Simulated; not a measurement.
# Ag3Ca3As3, PBE: a self-consistent calculation at fixed positions

Program: an electronic-structure code (development build), plane waves with its own PAW datasets. The cell is strained, with displaced atoms. It was generated, and needn't be a real material.

## Input

Lengths are in Å, energies in eV and positions fractional. Keys for the starting density, mixing and convergence are left out.

```yaml
crystal:
  lattice:
    - [7.15954, -0.017792, -0.000793]
    - [-3.595178, 6.18204, 0.012796]
    - [-0.00047, 0.008486, 4.22259]
  atoms:
    - { symbol: Ag, position: [0.252276, 0.994818, 0.047334] }
    - { symbol: Ag, position: [0.759566, 0.75725, 0.033817] }
    - { symbol: Ag, position: [0.970396, 0.247597, 0.923303] }
    - { symbol: Ca, position: [0.586225, 0.001905, 0.510341] }
    - { symbol: Ca, position: [0.449675, 0.434493, 0.480973] }
    - { symbol: Ca, position: [0.984649, 0.587718, 0.437293] }
    - { symbol: As, position: [0.313987, 0.645489, 0.985983] }
    - { symbol: As, position: [0.672087, 0.364613, 0.914521] }
    - { symbol: As, position: [0.975279, 0.993133, 0.458742] }
kpoints:
  mp_grid: { grid: [3, 3, 4], shift: [0.5, 0.0, 0.5] }
magnetization:
  spin_polarized: false
scf:
  occupations: { method: fermi_dirac }
  lower_state_search: "off"
hamiltonian:
  pseudopotentials: { kind: paw }
  xc: pbe
basis:
  ecutwfc: 420
```

## Result

- Free energy: -42796.5568 eV per cell, -4755.1730 eV per atom (its zero depends on the PAW datasets)
- Energy extrapolated to zero smearing: -42796.5561 eV per cell
- Valence electrons: 132
- k-points at the start of the run: 18
- Spin: not polarised

Electrons near each atom are the smooth valence density's integral over a sphere (radii in Å: Ag 1.40, Ca 1.40, As 1.40). The spheres may overlap, only waves up to 11 Å⁻¹ are summed, and the values aren't ionic charges.

| Atom | Electrons |
|---|---|
| Ag 1 | 18.08 |
| Ag 2 | 18.25 |
| Ag 3 | 18.13 |
| Ca 4 | 8.52 |
| Ca 5 | 8.57 |
| Ca 6 | 8.58 |
| As 7 | 14.14 |
| As 8 | 14.29 |
| As 9 | 14.22 |

Long-wave Fourier components of the smooth valence density, as the integral over the cell of the density times exp(-iG·r), in electrons:

| h k l | d, Å | Re | Im |
|---|---|---|---|
| 1 -1 0 | 6.207 | 9.79 | -1.44 |
| 1 0 0 | 6.180 | 12.5 | 7.21 |
| 0 1 0 | 6.173 | 7.94 | 2.63 |
| 0 0 1 | 4.223 | 33.1 | 0.41 |
| 2 -1 0 | 3.580 | 7.24 | 22.4 |
| 1 -2 0 | 3.576 | 9.37 | -15.0 |
| 1 1 0 | 3.560 | 15.5 | -13.5 |
| 1 -1 -1 | 3.495 | 2.75 | 7.44 |
| 0 1 1 | 3.492 | 9.00 | -5.79 |
| 1 0 1 | 3.489 | -7.35 | -4.42 |
| 1 -1 1 | 3.488 | -12.1 | -9.22 |
| 1 0 -1 | 3.483 | 5.16 | -1.03 |
| 0 1 -1 | 3.479 | -19.3 | 10.4 |
| 2 -2 0 | 3.103 | -5.29 | -3.80 |

This state isn't known to be the ground state.
